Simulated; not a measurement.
# ZnWO6Sr2, revPBE: a self-consistent calculation at fixed positions

Program: an electronic-structure code (development build), plane waves with its own PAW datasets. The cell is strained, with displaced atoms. It was generated, and needn't be a real material.

## Input

Lengths are in Å, energies in eV and positions fractional. Keys for the starting density, mixing and convergence are left out.

```yaml
crystal:
  lattice:
    - [-0.215059, 3.979738, 4.033801]
    - [3.927035, 0.079684, 3.739059]
    - [3.935987, 3.693948, 0.070731]
  atoms:
    - { symbol: Zn, position: [0.479096, 0.517576, 0.50932] }
    - { symbol: W, position: [0.997338, 0.005367, 0.996276] }
    - { symbol: O, position: [0.720262, 0.287061, 0.249681] }
    - { symbol: O, position: [0.258606, 0.751925, 0.286248] }
    - { symbol: O, position: [0.245766, 0.692575, 0.773386] }
    - { symbol: O, position: [0.731094, 0.300272, 0.714278] }
    - { symbol: O, position: [0.271704, 0.285199, 0.734394] }
    - { symbol: O, position: [0.737563, 0.727847, 0.267603] }
    - { symbol: Sr, position: [0.221643, 0.258407, 0.268778] }
    - { symbol: Sr, position: [0.753826, 0.732536, 0.765851] }
kpoints:
  mp_grid: { grid: [4, 4, 4], shift: [0.5, 0.0, 0.0] }
magnetization:
  spin_polarized: false
scf:
  occupations: { method: fermi_dirac }
  lower_state_search: "off"
hamiltonian:
  pseudopotentials: { kind: paw }
  xc: revpbe
basis:
  ecutwfc: 420
```

## Result

- Free energy: -24227.8899 eV per cell, -2422.7890 eV per atom (its zero depends on the PAW datasets)
- Energy extrapolated to zero smearing: -24227.8635 eV per cell
- Valence electrons: 82
- k-points at the start of the run: 32
- Spin: not polarised

Electrons near each atom are the smooth valence density's integral over a sphere (radii in Å: Zn 1.40, W 1.40, O 0.95, Sr 1.40). The spheres may overlap, only waves up to 11 Å⁻¹ are summed, and the values aren't ionic charges.

| Atom | Electrons |
|---|---|
| Zn 1 | 14.67 |
| W 2 | 12.36 |
| O 3 | 5.68 |
| O 4 | 5.79 |
| O 5 | 5.74 |
| O 6 | 5.75 |
| O 7 | 5.78 |
| O 8 | 5.73 |
| Sr 9 | 8.12 |
| Sr 10 | 8.12 |

Long-wave Fourier components of the smooth valence density, as its integral over the cell times exp(-iG·r), in electrons:

| h k l | d, Å | Re | Im |
|---|---|---|---|
| 1 0 0 | 4.802 | -1.21 | -1.11 |
| 1 1 1 | 4.473 | -5.24 | 0.62 |
| 0 0 1 | 4.344 | -2.81 | 0.74 |
| 0 1 0 | 4.334 | -7.64 | 0.84 |
| 0 1 1 | 4.030 | 16.7 | -2.81 |
| 1 1 0 | 3.834 | 16.6 | -0.18 |
| 1 0 1 | 3.781 | 16.9 | 1.10 |
| 1 0 -1 | 2.854 | 14.8 | 2.04 |
| 2 1 1 | 2.827 | 15.2 | 5.06 |
| 1 -1 0 | 2.827 | 15.3 | 0.79 |
| 1 2 1 | 2.707 | 14.9 | -3.92 |
| 1 1 2 | 2.693 | 14.4 | -1.30 |
| 0 1 -1 | 2.575 | 13.3 | 2.81 |
| 1 -1 -1 | 2.501 | -0.94 | -2.08 |

This state isn't known to be the ground state.
